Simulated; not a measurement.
# TmHg3, r2SCAN: a self-consistent calculation at fixed positions

Program: an electronic-structure code (development build), plane waves with its own PAW datasets. The cell is a known structure type with other elements put in, at an estimated volume. It was generated, and needn't be a real material.

## Input

Lengths are in Å, energies in eV and positions fractional. Keys for the starting density, mixing and convergence are left out.

```yaml
crystal:
  lattice:
    - [4.473085, 0.0, 0.0]
    - [0.0, 4.473085, 0.0]
    - [0.0, 0.0, 4.473085]
  atoms:
    - { symbol: Tm, position: [0.0, 0.0, 0.0] }
    - { symbol: Hg, position: [0.0, 0.5, 0.5] }
    - { symbol: Hg, position: [0.5, 0.0, 0.5] }
    - { symbol: Hg, position: [0.5, 0.5, 0.0] }
kpoints:
  mp_grid: { grid: [4, 4, 4], shift: [0.0, 0.0, 0.0] }
magnetization:
  spin_polarized: false
scf:
  occupations: { method: fermi_dirac }
  lower_state_search: "off"
hamiltonian:
  pseudopotentials: { kind: paw }
  xc: r2scan
basis:
  ecutwfc: 500
```

## Result

- Free energy: -54406.9038 eV per cell, -13601.7260 eV per atom (its zero depends on the PAW datasets)
- Energy extrapolated to zero smearing: -54406.7405 eV per cell
- Valence electrons: 83
- k-points at the start of the run: 10
- Spin: not polarised

Electrons near each atom are the smooth valence density's integral over a sphere (radii in Å: Tm 1.40, Hg 1.40). The spheres may overlap, only waves up to 11 Å⁻¹ are summed, and the values aren't ionic charges.

| Atom | Electrons |
|---|---|
| Tm 1 | 20.89 |
| Hg 2 | 18.72 |
| Hg 3 | 18.72 |
| Hg 4 | 18.72 |

Long-wave Fourier components of the smooth valence density, as the integral over the cell of the density times exp(-iG·r), in electrons:

| h k l | d, Å | Re | Im |
|---|---|---|---|
| 0 0 1 | 4.473 | 2.91 | 0.00 |
| 0 1 0 | 4.473 | 2.91 | 0.00 |
| 1 0 0 | 4.473 | 2.91 | 0.00 |
| 0 1 1 | 3.163 | 3.15 | 0.00 |
| 0 1 -1 | 3.163 | 3.15 | 0.00 |
| 1 0 1 | 3.163 | 3.15 | 0.00 |
| 1 0 -1 | 3.163 | 3.15 | 0.00 |
| 1 1 0 | 3.163 | 3.15 | 0.00 |
| 1 -1 0 | 3.163 | 3.15 | 0.00 |
| 1 1 1 | 2.583 | 46.9 | 0.00 |
| 1 1 -1 | 2.583 | 46.9 | 0.00 |
| 1 -1 1 | 2.583 | 46.9 | 0.00 |
| 1 -1 -1 | 2.583 | 46.9 | 0.00 |
| 0 0 2 | 2.236 | 40.4 | 0.00 |

This state isn't known to be the ground state. Spin polarisation was switched off, and a magnetic state may lie much lower.
